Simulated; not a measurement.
# Sr2GaTaO6, LDA: a self-consistent calculation at fixed positions

Program: an electronic-structure code (development build), plane waves with its own PAW datasets. The cell is strained, with displaced atoms. It was generated, and needn't be a real material.

## Input

Lengths are in Å, energies in eV and positions fractional. Keys for the starting density, mixing and convergence are left out.

```yaml
crystal:
  lattice:
    - [0.004461, 5.563635, 0.002755]
    - [5.531525, 0.004461, 0.027579]
    - [2.748467, 2.782098, -3.932245]
  atoms:
    - { symbol: Sr, position: [0.744967, 0.252624, 0.496614] }
    - { symbol: Sr, position: [0.257927, 0.744589, 0.497107] }
    - { symbol: Ga, position: [0.976136, 0.006983, 0.069392] }
    - { symbol: Ta, position: [0.483519, 0.499727, 0.057885] }
    - { symbol: O, position: [0.23395, 0.203968, 0.539577] }
    - { symbol: O, position: [0.780287, 0.726819, 0.485037] }
    - { symbol: O, position: [0.198857, 0.259107, 0.006267] }
    - { symbol: O, position: [0.294849, 0.781318, 0.994117] }
    - { symbol: O, position: [0.806178, 0.76955, 0.943422] }
    - { symbol: O, position: [0.731016, 0.215564, 0.034226] }
kpoints:
  mp_grid: { grid: [4, 4, 5], shift: [0.0, 0.5, 0.5] }
magnetization:
  spin_polarized: false
scf:
  occupations: { method: methfessel_paxton, width: 0.1663 }
  lower_state_search: "off"
hamiltonian:
  pseudopotentials: { kind: paw }
  xc: lda
basis:
  ecutwfc: 420
```

## Result

- Free energy: -23620.8371 eV per cell, -2362.0837 eV per atom (its zero depends on the PAW datasets)
- Energy extrapolated to zero smearing: -23620.8371 eV per cell
- Valence electrons: 82
- k-points at the start of the run: 40
- Spin: not polarised

Electrons near each atom are the smooth valence density's integral over a sphere (radii in Å: Sr 1.40, Ga 1.40, Ta 1.40, O 0.95). The spheres may overlap, only waves up to 11 Å⁻¹ are summed, and the values aren't ionic charges.

| Atom | Electrons |
|---|---|
| Sr 1 | 8.08 |
| Sr 2 | 8.10 |
| Ga 3 | 14.45 |
| Ta 4 | 11.89 |
| O 5 | 5.70 |
| O 6 | 5.79 |
| O 7 | 5.83 |
| O 8 | 5.76 |
| O 9 | 5.69 |
| O 10 | 5.75 |

Long-wave Fourier components of the smooth valence density, as its integral over the cell times exp(-iG·r), in electrons:

| h k l | d, Å | Re | Im |
|---|---|---|---|
| 0 1 0 | 4.551 | 4.49 | -0.35 |
| 1 0 0 | 4.550 | 3.91 | 0.78 |
| 1 0 1 | 4.546 | 2.96 | -0.39 |
| 0 1 1 | 4.509 | 1.42 | -1.88 |
| 0 0 1 | 3.947 | 14.8 | -6.06 |
| 1 1 1 | 3.926 | 15.3 | -6.80 |
| 1 -1 0 | 3.920 | 15.5 | 2.02 |
| 1 1 0 | 2.794 | 14.5 | 0.39 |
| 1 -1 1 | 2.790 | 14.4 | 2.77 |
| 2 0 1 | 2.782 | 15.6 | -2.45 |
| 1 1 2 | 2.773 | 10.7 | -13.2 |
| 1 -1 -1 | 2.772 | 11.4 | 8.43 |
| 0 2 1 | 2.766 | 12.6 | -2.37 |
| 0 1 -1 | 2.385 | 5.40 | 0.59 |

This state isn't known to be the ground state.
